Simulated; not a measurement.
# FeSnAg2S4, PBE: a self-consistent calculation at fixed positions

Program: an electronic-structure code (development build), plane waves with its own PAW datasets. The cell is strained, with displaced atoms. It was generated, and needn't be a real material.

## Input

Lengths are in Å, energies in eV and positions fractional. Keys for the starting density, mixing and convergence are left out.

```yaml
crystal:
  lattice:
    - [-0.018951, 5.630818, 0.032123]
    - [5.644778, -0.018951, 0.015043]
    - [2.798552, 2.775266, -5.391673]
  atoms:
    - { symbol: Fe, position: [0.988912, 0.951122, 0.004242] }
    - { symbol: Sn, position: [0.491031, 0.474898, 0.011286] }
    - { symbol: Ag, position: [0.238812, 0.752467, 0.513422] }
    - { symbol: Ag, position: [0.736591, 0.249211, 0.487262] }
    - { symbol: S, position: [0.381542, 0.376167, 0.714373] }
    - { symbol: S, position: [0.641239, 0.089189, 0.270866] }
    - { symbol: S, position: [0.878655, 0.89827, 0.750363] }
    - { symbol: S, position: [0.132696, 0.672255, 0.253258] }
kpoints:
  mp_grid: { grid: [4, 4, 4], shift: [0.5, 0.0, 0.5] }
magnetization:
  spin_polarized: false
scf:
  occupations: { method: fermi_dirac }
  lower_state_search: "off"
hamiltonian:
  pseudopotentials: { kind: paw }
  xc: pbe
basis:
  ecutwfc: 420
```

## Result

- Free energy: -29293.4972 eV per cell, -3661.6872 eV per atom (its zero depends on the PAW datasets)
- Energy extrapolated to zero smearing: -29293.3568 eV per cell
- Valence electrons: 92
- k-points at the start of the run: 32
- Spin: not polarised

Electrons near each atom are the smooth valence density's integral over a sphere (radii in Å: Fe 1.40, Sn 1.40, Ag 1.40, S 1.32). The spheres may overlap, only waves up to 11 Å⁻¹ are summed, and the values aren't ionic charges.

| Atom | Electrons |
|---|---|
| Fe 1 | 15.67 |
| Sn 2 | 12.16 |
| Ag 3 | 18.41 |
| Ag 4 | 18.37 |
| S 5 | 5.44 |
| S 6 | 5.50 |
| S 7 | 5.49 |
| S 8 | 5.48 |

Long-wave Fourier components of the smooth valence density, as its integral over the cell times exp(-iG·r), in electrons:

| h k l | d, Å | Re | Im |
|---|---|---|---|
| 0 0 1 | 5.415 | -9.06 | -1.19 |
| 1 0 0 | 5.019 | 2.78 | 0.55 |
| 0 1 0 | 5.017 | 4.81 | 3.58 |
| 0 1 1 | 4.995 | 1.70 | 2.68 |
| 1 0 1 | 4.973 | 6.82 | 1.07 |
| 1 -1 0 | 4.000 | -6.90 | -5.90 |
| 1 1 1 | 3.973 | -7.66 | 2.41 |
| 1 -1 -1 | 3.224 | 46.3 | -12.0 |
| 1 1 0 | 3.221 | 47.0 | 19.6 |
| 1 -1 1 | 3.211 | 45.8 | 8.81 |
| 1 1 2 | 3.185 | 44.5 | -4.93 |
| 1 0 -1 | 3.055 | 2.02 | 0.20 |
| 0 1 -1 | 3.049 | 3.69 | 3.19 |
| 0 1 2 | 3.034 | 5.48 | 3.21 |

This state isn't known to be the ground state.
